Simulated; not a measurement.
# Lu2Bi4O8Br2, PBE: a self-consistent calculation at fixed positions

Program: an electronic-structure code (development build), plane waves with its own PAW datasets. The cell is a slab in vacuum. It was generated, and needn't be a real material.

## Input

Lengths are in Å, energies in eV and positions fractional. Keys for the starting density, mixing and convergence are left out.

```yaml
crystal:
  lattice:
    - [3.907108, 0.0, 0.0]
    - [0.086518, 9.248049, 0.0]
    - [0.0, 0.0, 22.35545955]
  atoms:
    - { symbol: Lu, position: [0.025343, 0.016519, 0.45289491] }
    - { symbol: Lu, position: [0.019598, 0.006217, 0.62906961] }
    - { symbol: Bi, position: [0.532547, 0.727617, 0.37323921] }
    - { symbol: Bi, position: [0.489479, 0.737696, 0.54905467] }
    - { symbol: Bi, position: [0.483978, 0.270862, 0.37164803] }
    - { symbol: Bi, position: [0.481951, 0.282314, 0.5363303] }
    - { symbol: O, position: [0.988496, 0.841093, 0.36769973] }
    - { symbol: O, position: [0.991439, 0.861439, 0.54459885] }
    - { symbol: O, position: [0.543329, 0.864397, 0.45891649] }
    - { symbol: O, position: [0.519826, 0.86254, 0.63230027] }
    - { symbol: O, position: [0.992282, 0.168712, 0.36783699] }
    - { symbol: O, position: [0.004214, 0.148859, 0.54306274] }
    - { symbol: O, position: [0.511186, 0.162373, 0.45436747] }
    - { symbol: O, position: [0.509136, 0.158248, 0.62734286] }
    - { symbol: Br, position: [0.992973, 0.500549, 0.45536302] }
    - { symbol: Br, position: [0.982772, 0.503691, 0.63003296] }
kpoints:
  mp_grid: { grid: [5, 2, 1], shift: [0.5, 0.0, 0.0] }
magnetization:
  spin_polarized: false
scf:
  occupations: { method: fermi_dirac }
hamiltonian:
  pseudopotentials: { kind: paw }
  xc: pbe
basis:
  ecutwfc: 420
efield:
  axis: 3
  dipole_correction: true
  amplitude: -0.236
```

## Result

- Free energy: -89162.6381 eV per cell, -5572.6649 eV per atom (its zero depends on the PAW datasets)
- Energy extrapolated to zero smearing: -89162.5689 eV per cell
- Valence electrons: 172
- k-points at the start of the run: 6
- Spin: not polarised

Electrons near each atom are the smooth valence density's integral over a sphere (radii in Å: Lu 1.40, Bi 1.40, O 0.95, Br 1.40). The spheres may overlap, only waves up to 11 Å⁻¹ are summed, and the values aren't ionic charges.

| Atom | Electrons |
|---|---|
| Lu 1 | 22.80 |
| Lu 2 | 22.77 |
| Bi 3 | 12.70 |
| Bi 4 | 12.69 |
| Bi 5 | 12.82 |
| Bi 6 | 12.70 |
| O 7 | 5.61 |
| O 8 | 5.66 |
| O 9 | 5.62 |
| O 10 | 5.59 |
| O 11 | 5.65 |
| O 12 | 5.65 |
| O 13 | 5.75 |
| O 14 | 5.53 |
| Br 15 | 6.04 |
| Br 16 | 5.97 |

Long-wave Fourier components of the smooth valence density, as its integral over the cell times exp(-iG·r), in electrons:

| h k l | d, Å | Re | Im |
|---|---|---|---|
| 0 0 1 | 22.355 | -140 | 0.58 |
| 0 0 2 | 11.178 | 65.6 | -0.16 |
| 0 1 0 | 9.248 | 54.0 | -4.41 |
| 0 1 1 | 8.546 | -45.8 | 13.6 |
| 0 1 -1 | 8.546 | -42.8 | -5.41 |
| 0 0 3 | 7.452 | 7.50 | -1.83 |
| 0 1 2 | 7.125 | 23.6 | -13.5 |
| 0 1 -2 | 7.125 | 18.4 | 6.83 |
| 0 1 3 | 5.803 | -0.45 | 1.79 |
| 0 1 -3 | 5.803 | 5.99 | 3.46 |
| 0 0 4 | 5.589 | -41.3 | 5.00 |
| 0 1 4 | 4.783 | -11.2 | 15.9 |
| 0 1 -4 | 4.783 | -18.2 | -20.7 |
| 0 2 0 | 4.624 | -5.06 | -2.21 |

This state isn't known to be the ground state.
